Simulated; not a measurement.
# Ru7Hf7, a composed functional: a self-consistent calculation at fixed positions

Program: an electronic-structure code (development build), plane waves with its own PAW datasets. The cell is a slab in vacuum. It was generated, and needn't be a real material.

## Input

Lengths are in Å, energies in eV and positions fractional. Keys for the starting density, mixing and convergence are left out.

```yaml
crystal:
  lattice:
    - [3.321069, 0.0, 0.0]
    - [0.100836, -3.262924, 0.0]
    - [0.0, 0.0, 37.95632671]
  atoms:
    - { symbol: Ru, position: [0.45312, 0.503352, 0.2683749] }
    - { symbol: Ru, position: [0.512987, 0.461232, 0.35149033] }
    - { symbol: Ru, position: [0.515705, 0.362451, 0.43797775] }
    - { symbol: Ru, position: [0.413274, 0.438736, 0.52057279] }
    - { symbol: Ru, position: [0.404292, 0.398744, 0.60392835] }
    - { symbol: Ru, position: [0.437484, 0.332237, 0.68929072] }
    - { symbol: Ru, position: [0.409639, 0.343924, 0.77605841] }
    - { symbol: Hf, position: [0.012043, 0.977504, 0.22394159] }
    - { symbol: Hf, position: [0.951252, 0.989064, 0.3108754] }
    - { symbol: Hf, position: [0.993278, 0.97947, 0.39597403] }
    - { symbol: Hf, position: [0.88016, 0.924428, 0.479676] }
    - { symbol: Hf, position: [0.912392, 0.920869, 0.56076888] }
    - { symbol: Hf, position: [0.951966, 0.842647, 0.64925445] }
    - { symbol: Hf, position: [0.87457, 0.871268, 0.73561747] }
kpoints:
  mp_grid: { grid: [5, 6, 1], shift: [0.5, 0.5, 0.0] }
magnetization:
  spin_polarized: false
scf:
  occupations: { method: fermi_dirac }
  lower_state_search: "off"
hamiltonian:
  pseudopotentials: { kind: paw }
  xc: { exchange: { slater: 0.68, b88: 0.32 }, correlation: lyp }
efield:
  axis: 3
  dipole_correction: true
basis:
  ecutwfc: 420
```

## Result

- Free energy: -148850.6695 eV per cell, -10632.1907 eV per atom (its zero depends on the PAW datasets)
- Energy extrapolated to zero smearing: -148850.5320 eV per cell
- Valence electrons: 294
- k-points at the start of the run: 15
- Spin: not polarised

Electrons near each atom are the smooth valence density's integral over a sphere (radii in Å: Ru 1.40, Hf 1.40). The spheres may overlap, only waves up to 11 Å⁻¹ are summed, and the values aren't ionic charges.

| Atom | Electrons |
|---|---|
| Ru 1 | 15.18 |
| Ru 2 | 15.24 |
| Ru 3 | 15.40 |
| Ru 4 | 15.32 |
| Ru 5 | 15.17 |
| Ru 6 | 15.21 |
| Ru 7 | 14.94 |
| Hf 8 | 23.89 |
| Hf 9 | 24.17 |
| Hf 10 | 24.16 |
| Hf 11 | 24.31 |
| Hf 12 | 24.15 |
| Hf 13 | 24.12 |
| Hf 14 | 24.09 |

Long-wave Fourier components of the smooth valence density, as its integral over the cell times exp(-iG·r), in electrons:

| h k l | d, Å | Re | Im |
|---|---|---|---|
| 0 0 1 | 37.956 | -151 | -4.74 |
| 0 0 2 | 18.978 | -41.4 | -1.35 |
| 0 0 3 | 12.652 | 29.7 | 1.88 |
| 0 0 4 | 9.489 | 38.7 | 3.77 |
| 0 0 5 | 7.591 | -4.82 | 1.56 |
| 0 0 6 | 6.326 | -22.6 | -6.03 |
| 0 0 7 | 5.422 | -13.2 | -3.55 |
| 0 0 8 | 4.745 | 11.6 | 1.66 |
| 0 0 9 | 4.217 | 22.4 | 16.0 |
| 0 0 10 | 3.796 | -6.68 | -3.89 |
| 0 0 11 | 3.451 | -19.3 | -40.3 |
| 1 0 0 | 3.320 | 47.1 | 23.8 |
| 1 0 1 | 3.307 | -26.3 | -35.3 |
| 1 0 -1 | 3.307 | -19.2 | -3.34 |

This state isn't known to be the ground state.
